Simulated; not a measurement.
# N2W2, PBE: a self-consistent calculation at fixed positions

Program: an electronic-structure code (development build), plane waves with its own PAW datasets. The cell matches entry 1539264 of the Crystallography Open Database, at 0.992 times its volume per atom.

## Input

Lengths are in Å, energies in eV and positions fractional. Keys for the starting density, mixing and convergence are left out.

```yaml
crystal:
  lattice:
    - [5.76526196, 0.0, 0.0]
    - [-1.44131549, 2.49642825, 0.0]
    - [0.0, 0.0, 2.82278397]
  atoms:
    - { symbol: "N", position: [0.0, 0.0, 0.0] }
    - { symbol: "N", position: [0.5, 0.0, 0.0] }
    - { symbol: W, position: [0.16665, 0.6667, 0.5], spin: 1, spin_axis: [0.42421, -0.63002, 0.65048] }
    - { symbol: W, position: [0.66665, 0.6667, 0.5], spin: 1, spin_axis: [-0.20087, -0.79669, -0.57003] }
kpoints:
  mp_grid: { grid: [4, 7, 6], shift: [0.0, 0.5, 0.5] }
magnetization:
  noncollinear: true
  spin_orbit: false
scf:
  occupations: { method: fermi_dirac }
hamiltonian:
  pseudopotentials: { kind: paw }
  xc: pbe
basis:
  ecutwfc: 420
```

## Result

- Free energy: -21537.9153 eV per cell, -5384.4788 eV per atom (its zero depends on the PAW datasets)
- Energy extrapolated to zero smearing: -21537.8804 eV per cell
- Valence electrons: 38
- k-points at the start of the run: 45
- Spin: spinor wavefunctions, with every site's spin moment under 0.01 μB

Electrons near each atom are the smooth valence density's integral over a sphere (radii in Å: N 1.02, W 1.40). The spheres may overlap, only waves up to 11 Å⁻¹ are summed, and the values aren't ionic charges.

| Atom | Electrons |
|---|---|
| N 1 | 5.09 |
| N 2 | 5.09 |
| W 3 | 12.98 |
| W 4 | 12.98 |

Long-wave Fourier components of the smooth valence density, as its integral over the cell times exp(-iG·r), in electrons:

| h k l | d, Å | Re | Im |
|---|---|---|---|
| 0 0 1 | 2.823 | -7.47 | 0.00 |
| 2 0 0 | 2.496 | -0.16 | -9.88 |
| 2 -1 0 | 2.496 | -0.16 | 9.88 |
| 0 1 0 | 2.496 | -0.16 | 9.88 |
| 2 0 1 | 1.870 | 7.07 | 5.81 |
| 2 0 -1 | 1.870 | 7.07 | 5.81 |
| 2 -1 1 | 1.870 | 7.07 | -5.81 |
| 2 -1 -1 | 1.870 | 7.07 | -5.81 |
| 0 1 1 | 1.870 | 7.07 | -5.81 |
| 0 1 -1 | 1.870 | 7.07 | -5.81 |
| 4 -1 0 | 1.441 | 4.99 | 0.00 |
| 2 1 0 | 1.441 | 4.98 | 0.00 |
| 2 -2 0 | 1.441 | 4.99 | 0.00 |
| 0 0 2 | 1.411 | 4.83 | 0.00 |

This state isn't known to be the ground state.
